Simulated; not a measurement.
# OsBrO2H4, PBE: a self-consistent calculation at fixed positions

Program: an electronic-structure code (development build), plane waves with its own PAW datasets. The system is an isolated atom, molecule or cluster in a periodic box.

## Input

Lengths are in Å, energies in eV and positions fractional. Keys for the starting density, mixing and convergence are left out.

```yaml
crystal:
  lattice:
    - [16.202407, 0.0, 0.0]
    - [0.0, 14.28622, 0.0]
    - [0.0, 0.0, 15.638226]
  atoms:
    - { symbol: Os, position: [0.514854176, 0.450154868, 0.484992045], spin: 2 }
    - { symbol: Br, position: [0.50185666, 0.536421535, 0.629038845] }
    - { symbol: O, position: [0.588352452, 0.539243897, 0.40305473] }
    - { symbol: H, position: [0.578152252, 0.593932167, 0.39093215] }
    - { symbol: H, position: [0.641956004, 0.50494599, 0.370961155] }
    - { symbol: O, position: [0.397630362, 0.464682379, 0.426141639] }
    - { symbol: H, position: [0.364098248, 0.524262228, 0.419755512] }
    - { symbol: H, position: [0.358043996, 0.406067833, 0.41614334] }
kpoints:
  mp_grid: { grid: [1, 1, 1], shift: [0.0, 0.0, 0.0] }
magnetization:
  spin_polarized: true
scf:
  occupations: { method: fermi_dirac }
hamiltonian:
  pseudopotentials: { kind: paw }
  xc: pbe
basis:
  ecutwfc: 420
```

## Result

- Free energy: -15358.2052 eV per cell, -1919.7757 eV per atom (its zero depends on the PAW datasets)
- Energy extrapolated to zero smearing: -15358.1249 eV per cell
- Valence electrons: 39
- k-points at the start of the run: 1
- Spin: collinear
- Total spin moment of the cell: about 3.8 μB

Electrons near each atom are the smooth valence density's integral over a sphere (radii in Å: Os 1.40, Br 1.40, O 0.95, H 0.66). The spheres may overlap, only waves up to 11 Å⁻¹ are summed, and the values aren't ionic charges. The spin moments are the program's own, from other spheres that don't overlap.

| Atom | Electrons | Spin moment, μB |
|---|---|---|
| Os 1 | 14.41 | 1.89 |
| Br 2 | 6.02 | 0.12 |
| O 3 | 6.03 | 0.02 |
| H 4 | 1.51 | 0.00 |
| H 5 | 0.72 | 0.00 |
| O 6 | 5.88 | 0.03 |
| H 7 | 0.92 | 0.01 |
| H 8 | 0.82 | 0.01 |

Long-wave Fourier components of the smooth valence density, as its integral over the cell times exp(-iG·r), in electrons:

| h k l | d, Å | Re | Im |
|---|---|---|---|
| 1 0 0 | 16.202 | -35.0 | 0.90 |
| 0 0 1 | 15.638 | -33.5 | -4.41 |
| 0 1 0 | 14.286 | -36.4 | -2.98 |
| 1 0 1 | 11.252 | 30.5 | 2.32 |
| 1 0 -1 | 11.252 | 29.8 | -3.41 |
| 1 1 0 | 10.716 | 31.1 | 2.00 |
| 1 -1 0 | 10.716 | 34.3 | -3.61 |
| 0 1 1 | 10.547 | 30.0 | 7.75 |
| 0 1 -1 | 10.547 | 32.4 | -0.67 |
| 1 1 1 | 8.839 | -26.0 | -4.61 |
| 1 1 -1 | 8.839 | -27.6 | -1.12 |
| 1 -1 1 | 8.839 | -30.9 | 0.07 |
| 1 -1 -1 | 8.839 | -27.9 | 7.56 |
| 2 0 0 | 8.101 | 25.1 | -2.39 |

This state isn't known to be the ground state.
